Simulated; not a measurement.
# Bi4MnS6Se, PBE: a self-consistent calculation at fixed positions

Program: an electronic-structure code (development build), plane waves with its own PAW datasets. The cell is a crystal's, with a point defect. It was generated, and needn't be a real material.

## Input

Lengths are in Å, energies in eV and positions fractional. Keys for the starting density, mixing and convergence are left out.

```yaml
crystal:
  lattice:
    - [-0.013134, 3.945187, 0.168415]
    - [6.434764, -1.993959, -0.131331]
    - [3.082768, -0.495312, -11.138711]
  atoms:
    - { symbol: Bi, position: [0.127443, 0.249568, 0.07482] }
    - { symbol: Bi, position: [0.877907, 0.74959, 0.935731] }
    - { symbol: Bi, position: [0.319597, 0.64141, 0.34234] }
    - { symbol: Bi, position: [0.679343, 0.350655, 0.66264] }
    - { symbol: Mn, position: [0.007906, 0.003781, 0.504235] }
    - { symbol: S, position: [0.965982, 0.934086, 0.298602] }
    - { symbol: S, position: [0.017036, 0.05855, 0.698539] }
    - { symbol: S, position: [0.239278, 0.501052, 0.859913] }
    - { symbol: S, position: [0.74228, 0.482421, 0.140659] }
    - { symbol: S, position: [0.349611, 0.696762, 0.549783] }
    - { symbol: S, position: [0.654324, 0.301903, 0.448871] }
    - { symbol: Se, position: [0.496051, 0.993717, 0.00949] }
kpoints:
  mp_grid: { grid: [5, 3, 2], shift: [0.0, 0.5, 0.0] }
magnetization:
  spin_polarized: false
scf:
  occupations: { method: fermi_dirac }
  lower_state_search: "off"
hamiltonian:
  pseudopotentials: { kind: paw }
  xc: pbe
basis:
  ecutwfc: 420
```

## Result

- Free energy: -64367.7974 eV per cell, -5363.9831 eV per atom (its zero depends on the PAW datasets)
- Energy extrapolated to zero smearing: -64367.6512 eV per cell
- Valence electrons: 127
- k-points at the start of the run: 16
- Spin: not polarised

Electrons near each atom are the smooth valence density's integral over a sphere (radii in Å: Bi 1.40, Mn 1.40, S 1.32, Se 1.40). The spheres may overlap, only waves up to 11 Å⁻¹ are summed, and the values aren't ionic charges.

| Atom | Electrons |
|---|---|
| Bi 1 | 12.79 |
| Bi 2 | 12.77 |
| Bi 3 | 12.71 |
| Bi 4 | 12.69 |
| Mn 5 | 14.10 |
| S 6 | 5.32 |
| S 7 | 5.34 |
| S 8 | 5.30 |
| S 9 | 5.37 |
| S 10 | 5.29 |
| S 11 | 5.28 |
| Se 12 | 15.12 |

Long-wave Fourier components of the smooth valence density, as its integral over the cell times exp(-iG·r), in electrons:

| h k l | d, Å | Re | Im |
|---|---|---|---|
| 0 0 1 | 11.085 | 4.37 | -1.23 |
| 0 1 0 | 6.182 | 8.83 | -0.44 |
| 0 1 1 | 6.166 | 9.30 | 0.60 |
| 0 0 2 | 5.543 | 30.4 | -3.12 |
| 0 1 -1 | 4.862 | -3.04 | 1.00 |
| 0 1 2 | 4.838 | -5.78 | -1.21 |
| 1 0 0 | 3.767 | 7.72 | -0.72 |
| 1 -1 0 | 3.731 | 6.37 | 0.08 |
| 1 -1 -1 | 3.726 | -16.8 | -0.52 |
| 0 0 3 | 3.695 | 19.5 | -2.45 |
| 0 1 -2 | 3.658 | 48.6 | 4.37 |
| 0 1 3 | 3.642 | -21.3 | 1.82 |
| 1 0 1 | 3.568 | -17.4 | 1.28 |
| 1 0 -1 | 3.566 | 5.79 | -0.60 |

This state isn't known to be the ground state.
